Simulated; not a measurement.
# Ba2BiSbO6, r2SCAN: a self-consistent calculation at fixed positions

Program: an electronic-structure code (development build), plane waves with its own PAW datasets. The cell is a slab in vacuum. It was generated, and needn't be a real material.

## Input

Lengths are in Å, energies in eV and positions fractional. Keys for the starting density, mixing and convergence are left out.

```yaml
crystal:
  lattice:
    - [5.928733, 0.0, 0.0]
    - [2.97541, 5.094639, 0.0]
    - [0.0, 0.0, 20.81339559]
  atoms:
    - { symbol: Ba, position: [0.548284, 0.519619, 0.57633724] }
    - { symbol: Ba, position: [0.841785, 0.860639, 0.45895141] }
    - { symbol: Bi, position: [0.207199, 0.185212, 0.54620366] }
    - { symbol: Sb, position: [0.521484, 0.570386, 0.40839084] }
    - { symbol: O, position: [0.343937, 0.856452, 0.45535873] }
    - { symbol: O, position: [0.847146, 0.377685, 0.47585743] }
    - { symbol: O, position: [0.029242, 0.992468, 0.58659746] }
    - { symbol: O, position: [0.023914, 0.526383, 0.59160917] }
    - { symbol: O, position: [0.548835, 0.995165, 0.58080745] }
    - { symbol: O, position: [0.331078, 0.402645, 0.46675891] }
kpoints:
  mp_grid: { grid: [4, 4, 1], shift: [0.0, 0.0, 0.0] }
magnetization:
  spin_polarized: false
scf:
  occupations: { method: gaussian, width: 0.1268 }
  lower_state_search: "off"
hamiltonian:
  pseudopotentials: { kind: paw }
  xc: r2scan
efield:
  axis: 3
  dipole_correction: true
  amplitude: -0.281
basis:
  ecutwfc: 500
```

## Result

- Free energy: -34249.8472 eV per cell, -3424.9847 eV per atom (its zero depends on the PAW datasets)
- Energy extrapolated to zero smearing: -34249.8472 eV per cell
- Valence electrons: 86
- k-points at the start of the run: 10
- Spin: not polarised

Electrons near each atom are the smooth valence density's integral over a sphere (radii in Å: Ba 1.40, Bi 1.40, Sb 1.40, O 0.95). The spheres may overlap, only waves up to 11 Å⁻¹ are summed, and the values aren't ionic charges.

| Atom | Electrons |
|---|---|
| Ba 1 | 7.36 |
| Ba 2 | 7.31 |
| Bi 3 | 13.24 |
| Sb 4 | 13.57 |
| O 5 | 5.81 |
| O 6 | 5.63 |
| O 7 | 5.54 |
| O 8 | 5.60 |
| O 9 | 5.67 |
| O 10 | 5.59 |

Long-wave Fourier components of the smooth valence density, as its integral over the cell times exp(-iG·r), in electrons:

| h k l | d, Å | Re | Im |
|---|---|---|---|
| 0 0 1 | 20.813 | -77.5 | 3.85 |
| 0 0 2 | 10.407 | 54.8 | -6.29 |
| 0 0 3 | 6.938 | -25.7 | 6.29 |
| 0 0 4 | 5.203 | -0.99 | -3.59 |
| 1 1 0 | 5.129 | 1.94 | -13.0 |
| 1 0 0 | 5.120 | -8.26 | -7.19 |
| 0 1 0 | 5.095 | -8.09 | -1.07 |
| 1 1 1 | 4.980 | -2.06 | 3.67 |
| 1 1 -1 | 4.980 | 0.55 | 19.5 |
| 1 0 1 | 4.971 | 9.69 | 15.0 |
| 1 0 -1 | 4.971 | 3.73 | -0.88 |
| 0 1 1 | 4.949 | 12.2 | 8.46 |
| 0 1 -1 | 4.949 | 0.79 | -4.52 |
| 1 1 2 | 4.601 | -0.54 | 5.34 |

This state isn't known to be the ground state.
